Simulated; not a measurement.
# Nb3CsO10Sr2, PBE: a self-consistent calculation at fixed positions

Program: an electronic-structure code (development build), plane waves with its own PAW datasets. The cell matches entry 1526805 of the Crystallography Open Database, at 1.000 times its volume per atom.

## Input

Lengths are in Å, energies in eV and positions fractional. Keys for the starting density, mixing and convergence are left out.

```yaml
crystal:
  lattice:
    - [3.9077, 0.0, 0.0]
    - [0.0, 3.9077, 0.0]
    - [0.0, 0.0, 15.414]
  atoms:
    - { symbol: Nb, position: [0.0, 0.0, 0.2839], spin: 1.0 }
    - { symbol: Nb, position: [0.0, 0.0, 0.7161], spin: 1.0 }
    - { symbol: Cs, position: [0.5, 0.5, 0.5] }
    - { symbol: Nb, position: [0.0, 0.0, 0.0], spin: 1.0 }
    - { symbol: O, position: [0.0, 0.0, 0.128] }
    - { symbol: O, position: [0.0, 0.0, 0.872] }
    - { symbol: O, position: [0.0, 0.5, 0.0] }
    - { symbol: O, position: [0.5, 0.0, 0.0] }
    - { symbol: Sr, position: [0.5, 0.5, 0.1445] }
    - { symbol: Sr, position: [0.5, 0.5, 0.8555] }
    - { symbol: O, position: [0.0, 0.0, 0.39] }
    - { symbol: O, position: [0.0, 0.0, 0.61] }
    - { symbol: O, position: [0.0, 0.5, 0.258] }
    - { symbol: O, position: [0.5, 0.0, 0.258] }
    - { symbol: O, position: [0.0, 0.5, 0.742] }
    - { symbol: O, position: [0.5, 0.0, 0.742] }
kpoints:
  mp_grid: { grid: [5, 5, 2], shift: [0.0, 0.0, 0.0] }
magnetization:
  spin_polarized: true
scf:
  occupations: { method: gaussian, width: 0.0564 }
hamiltonian:
  pseudopotentials: { kind: paw }
  xc: pbe
basis:
  ecutwfc: 420
```

## Result

- Free energy: -32109.5161 eV per cell, -2006.8448 eV per atom (its zero depends on the PAW datasets)
- Energy extrapolated to zero smearing: -32109.5161 eV per cell
- Valence electrons: 128
- k-points at the start of the run: 12
- Spin: collinear, with every site's spin moment under 0.01 μB

Electrons near each atom are the smooth valence density's integral over a sphere (radii in Å: Nb 1.40, Cs 1.40, O 0.95, Sr 1.40). The spheres may overlap, only waves up to 11 Å⁻¹ are summed, and the values aren't ionic charges.

| Atom | Electrons |
|---|---|
| Nb 1 | 12.76 |
| Nb 2 | 12.76 |
| Cs 3 | 6.69 |
| Nb 4 | 12.31 |
| O 5 | 5.72 |
| O 6 | 5.72 |
| O 7 | 5.81 |
| O 8 | 5.81 |
| Sr 9 | 8.05 |
| Sr 10 | 8.05 |
| O 11 | 5.91 |
| O 12 | 5.91 |
| O 13 | 5.79 |
| O 14 | 5.79 |
| O 15 | 5.79 |
| O 16 | 5.79 |

Long-wave Fourier components of the smooth valence density, as its integral over the cell times exp(-iG·r), in electrons:

| h k l | d, Å | Re | Im |
|---|---|---|---|
| 0 0 1 | 15.414 | 20.4 | 0.00 |
| 0 0 2 | 7.707 | -16.0 | 0.00 |
| 0 0 3 | 5.138 | 13.8 | 0.00 |
| 0 1 0 | 3.908 | 29.2 | 0.00 |
| 1 0 0 | 3.908 | 29.2 | 0.00 |
| 0 0 4 | 3.853 | 23.6 | 0.00 |
| 0 1 1 | 3.788 | 1.09 | 0.00 |
| 0 1 -1 | 3.788 | 1.09 | 0.00 |
| 1 0 1 | 3.788 | 1.09 | 0.00 |
| 1 0 -1 | 3.788 | 1.09 | 0.00 |
| 0 1 2 | 3.485 | -6.00 | 0.00 |
| 0 1 -2 | 3.485 | -6.00 | 0.00 |
| 1 0 2 | 3.485 | -6.00 | 0.00 |
| 1 0 -2 | 3.485 | -6.00 | 0.00 |

This state isn't known to be the ground state.
